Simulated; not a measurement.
# Be6Li2Tb2, PBE +U: a self-consistent calculation at fixed positions

Program: an electronic-structure code (development build), plane waves with its own PAW datasets. The cell is a known structure type with other elements put in, at an estimated volume. It was generated, and needn't be a real material.

## Input

Lengths are in Å, energies in eV and positions fractional. Keys for the starting density, mixing and convergence are left out.

```yaml
crystal:
  lattice:
    - [7.56499069, 0.0, 0.0]
    - [0.0, 3.78249535, 0.0]
    - [0.0, 0.0, 3.78249535]
  atoms:
    - { symbol: Be, position: [0.25, 0.0, 0.0] }
    - { symbol: Be, position: [0.75, 0.0, 0.0] }
    - { symbol: Be, position: [0.0, 0.5, 0.0] }
    - { symbol: Be, position: [0.5, 0.5, 0.0] }
    - { symbol: Be, position: [0.0, 0.0, 0.5] }
    - { symbol: Be, position: [0.5, 0.0, 0.5] }
    - { symbol: Li, position: [0.0, 0.0, 0.0] }
    - { symbol: Li, position: [0.5, 0.0, 0.0] }
    - { symbol: Tb, position: [0.25, 0.5, 0.5] }
    - { symbol: Tb, position: [0.75, 0.5, 0.5] }
kpoints:
  mp_grid: { grid: [3, 5, 5], shift: [0.0, 0.5, 0.5] }
magnetization:
  spin_polarized: true
scf:
  occupations: { method: methfessel_paxton, width: 0.176 }
hamiltonian:
  pseudopotentials: { kind: paw }
  xc: pbe
  hubbard:
    projectors: all-electron-ortho-atomic
    sites: [{ species: Tb, l: f, u_eff: 2.67 }]
basis:
  ecutwfc: 420
```

## Result

- Free energy: -20846.0450 eV per cell, -2084.6045 eV per atom (its zero depends on the PAW datasets)
- Energy extrapolated to zero smearing: -20846.0451 eV per cell
- Valence electrons: 56
- k-points at the start of the run: 38 (the crystal's symmetry wasn't imposed)
- Spin: collinear
- Total spin moment of the cell: about 12.5 μB

Electrons near each atom are the smooth valence density's integral over a sphere (radii in Å: Be 1.31, Li 1.40, Tb 1.40). The spheres may overlap, only waves up to 11 Å⁻¹ are summed, and the values aren't ionic charges. The spin moments are the program's own, from other spheres that don't overlap.

| Atom | Electrons | Spin moment, μB |
|---|---|---|
| Be 1 | 2.10 | 0.01 |
| Be 2 | 2.10 | 0.01 |
| Be 3 | 2.09 | 0.00 |
| Be 4 | 2.09 | 0.00 |
| Be 5 | 2.09 | 0.00 |
| Be 6 | 2.09 | 0.00 |
| Li 7 | 4.38 | -0.02 |
| Li 8 | 4.38 | -0.02 |
| Tb 9 | 17.07 | 6.03 |
| Tb 10 | 17.07 | 6.03 |

Long-wave Fourier components of the smooth valence density, as its integral over the cell times exp(-iG·r), in electrons:

| h k l | d, Å | Re | Im |
|---|---|---|---|
| 0 0 1 | 3.783 | -20.6 | 0.00 |
| 0 1 0 | 3.783 | -20.6 | 0.00 |
| 2 0 0 | 3.783 | -20.6 | 0.00 |
| 0 1 1 | 2.675 | 23.6 | 0.00 |
| 0 1 -1 | 2.675 | 23.6 | 0.00 |
| 2 0 1 | 2.675 | 23.6 | 0.00 |
| 2 0 -1 | 2.675 | 23.6 | 0.00 |
| 2 1 0 | 2.675 | 23.6 | 0.00 |
| 2 -1 0 | 2.675 | 23.6 | 0.00 |
| 2 1 1 | 2.184 | -14.4 | 0.00 |
| 2 1 -1 | 2.184 | -14.4 | 0.00 |
| 2 -1 1 | 2.184 | -14.4 | 0.00 |
| 2 -1 -1 | 2.184 | -14.4 | 0.00 |
| 0 0 2 | 1.891 | 16.7 | 0.00 |

This state isn't known to be the ground state. An open f shell has many self-consistent states, and a run often ends in a higher one.
